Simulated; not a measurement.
# Se2CrAg, a composed functional: a self-consistent calculation at fixed positions

Program: an electronic-structure code (development build), plane waves with its own PAW datasets. The cell is a slab in vacuum. It was generated, and needn't be a real material.

## Input

Lengths are in Å, energies in eV and positions fractional. Keys for the starting density, mixing and convergence are left out.

```yaml
crystal:
  lattice:
    - [6.696819, 0.0, 0.0]
    - [2.373601, 7.110967, 0.0]
    - [0.0, 0.0, 9.844743]
  atoms:
    - { symbol: Se, position: [0.612709, 0.446295, 0.104417] }
    - { symbol: Cr, position: [0.998739, 0.165871, 0.100409] }
    - { symbol: Ag, position: [0.511269, 0.782813, 0.087548] }
    - { symbol: Se, position: [0.725632, 0.014638, 0.112031] }
kpoints:
  mp_grid: { grid: [3, 3, 1], shift: [0.5, 0.0, 0.0] }
magnetization:
  spin_polarized: false
scf:
  occupations: { method: fermi_dirac, width: 0.0848 }
  lower_state_search: "off"
hamiltonian:
  pseudopotentials: { kind: paw }
  xc: { exchange: { rpw86: 0.31, b88: 0.69 }, correlation: pbe }
basis:
  ecutwfc: 420
```

## Result

- Free energy: -21974.9974 eV per cell, -5493.7494 eV per atom (its zero depends on the PAW datasets)
- Energy extrapolated to zero smearing: -21974.8247 eV per cell
- Valence electrons: 65
- k-points at the start of the run: 5
- Spin: not polarised

Electrons near each atom are the smooth valence density's integral over a sphere (radii in Å: Se 1.40, Cr 1.40, Ag 1.40). The spheres may overlap, only waves up to 11 Å⁻¹ are summed, and the values aren't ionic charges.

| Atom | Electrons |
|---|---|
| Se 1 | 14.85 |
| Cr 2 | 12.72 |
| Ag 3 | 17.99 |
| Se 4 | 14.84 |

Long-wave Fourier components of the smooth valence density, as the integral over the cell of the density times exp(-iG·r), in electrons:

| h k l | d, Å | Re | Im |
|---|---|---|---|
| 0 0 1 | 9.845 | 50.0 | -36.6 |
| 0 1 0 | 7.111 | 10.6 | -0.06 |
| 1 0 0 | 6.352 | -18.0 | 25.4 |
| 0 1 1 | 5.764 | 6.68 | -5.52 |
| 0 1 -1 | 5.764 | 9.28 | 7.17 |
| 1 1 0 | 5.722 | 14.2 | -17.3 |
| 1 0 1 | 5.338 | 0.86 | 28.4 |
| 1 0 -1 | 5.338 | -29.7 | 9.56 |
| 1 1 1 | 4.947 | 2.55 | -23.3 |
| 1 1 -1 | 4.947 | 18.8 | -6.15 |
| 0 0 2 | 4.922 | 16.5 | -52.0 |
| 1 -1 0 | 4.132 | 6.65 | 25.6 |
| 0 1 2 | 4.047 | 0.96 | -6.32 |
| 0 1 -2 | 4.047 | 3.13 | 11.4 |

This state isn't known to be the ground state. Spin polarisation was switched off, and a magnetic state may lie much lower.
